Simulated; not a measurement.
# WOCl4, r2SCAN: a self-consistent calculation at fixed positions

Program: an electronic-structure code (development build), plane waves with its own PAW datasets. The cell matches entry 1537407 of the Crystallography Open Database, at 0.981 times its volume per atom.

## Input

Lengths are in Å, energies in eV and positions fractional. Keys for the starting density, mixing and convergence are left out.

```yaml
crystal:
  lattice:
    - [0.0, 0.0, 3.969456]
    - [4.212889, -4.212889, 1.984728]
    - [4.212889, 4.212889, -1.984728]
  atoms:
    - { symbol: W, position: [0.0, 0.0, 0.0] }
    - { symbol: O, position: [0.545, 0.0, 0.0] }
    - { symbol: Cl, position: [0.3373, 0.8085, 0.3253] }
    - { symbol: Cl, position: [0.1458, 0.6747, 0.8085] }
    - { symbol: Cl, position: [0.8205, 0.1915, 0.6747] }
    - { symbol: Cl, position: [0.012, 0.3253, 0.1915] }
kpoints:
  mp_grid: { grid: [5, 3, 3], shift: [0.0, 0.0, 0.0] }
magnetization:
  spin_polarized: false
scf:
  occupations: { method: fermi_dirac }
  lower_state_search: "off"
hamiltonian:
  pseudopotentials: { kind: paw }
  xc: r2scan
basis:
  ecutwfc: 500
```

## Result

- Free energy: -15305.5408 eV per cell, -2550.9235 eV per atom (its zero depends on the PAW datasets)
- Energy extrapolated to zero smearing: -15305.5408 eV per cell
- Valence electrons: 48
- k-points at the start of the run: 23
- Spin: not polarised

Electrons near each atom are the smooth valence density's integral over a sphere (radii in Å: W 1.40, O 0.95, Cl 1.28). The spheres may overlap, only waves up to 11 Å⁻¹ are summed, and the values aren't ionic charges.

| Atom | Electrons |
|---|---|
| W 1 | 12.87 |
| O 2 | 5.75 |
| Cl 3 | 6.26 |
| Cl 4 | 6.26 |
| Cl 5 | 6.26 |
| Cl 6 | 6.26 |

Long-wave Fourier components of the smooth valence density, as its integral over the cell times exp(-iG·r), in electrons:

| h k l | d, Å | Re | Im |
|---|---|---|---|
| 0 0 1 | 5.958 | 15.8 | 0.00 |
| 0 1 0 | 5.958 | 15.8 | 0.00 |
| 0 1 1 | 4.213 | 11.3 | 0.00 |
| 0 1 -1 | 4.213 | 11.3 | 0.00 |
| 1 0 0 | 3.591 | 10.3 | -2.13 |
| 1 0 -1 | 3.591 | 10.3 | -2.13 |
| 1 1 0 | 3.591 | 10.3 | -2.13 |
| 1 1 -1 | 3.591 | 10.3 | -2.13 |
| 0 0 2 | 2.979 | 2.21 | 0.00 |
| 0 2 0 | 2.979 | 2.21 | 0.00 |
| 1 0 1 | 2.733 | 1.50 | 1.70 |
| 1 0 -2 | 2.733 | -6.64 | 6.07 |
| 1 1 1 | 2.733 | -6.64 | 6.07 |
| 1 1 -2 | 2.733 | 1.50 | 1.70 |

This state isn't known to be the ground state.
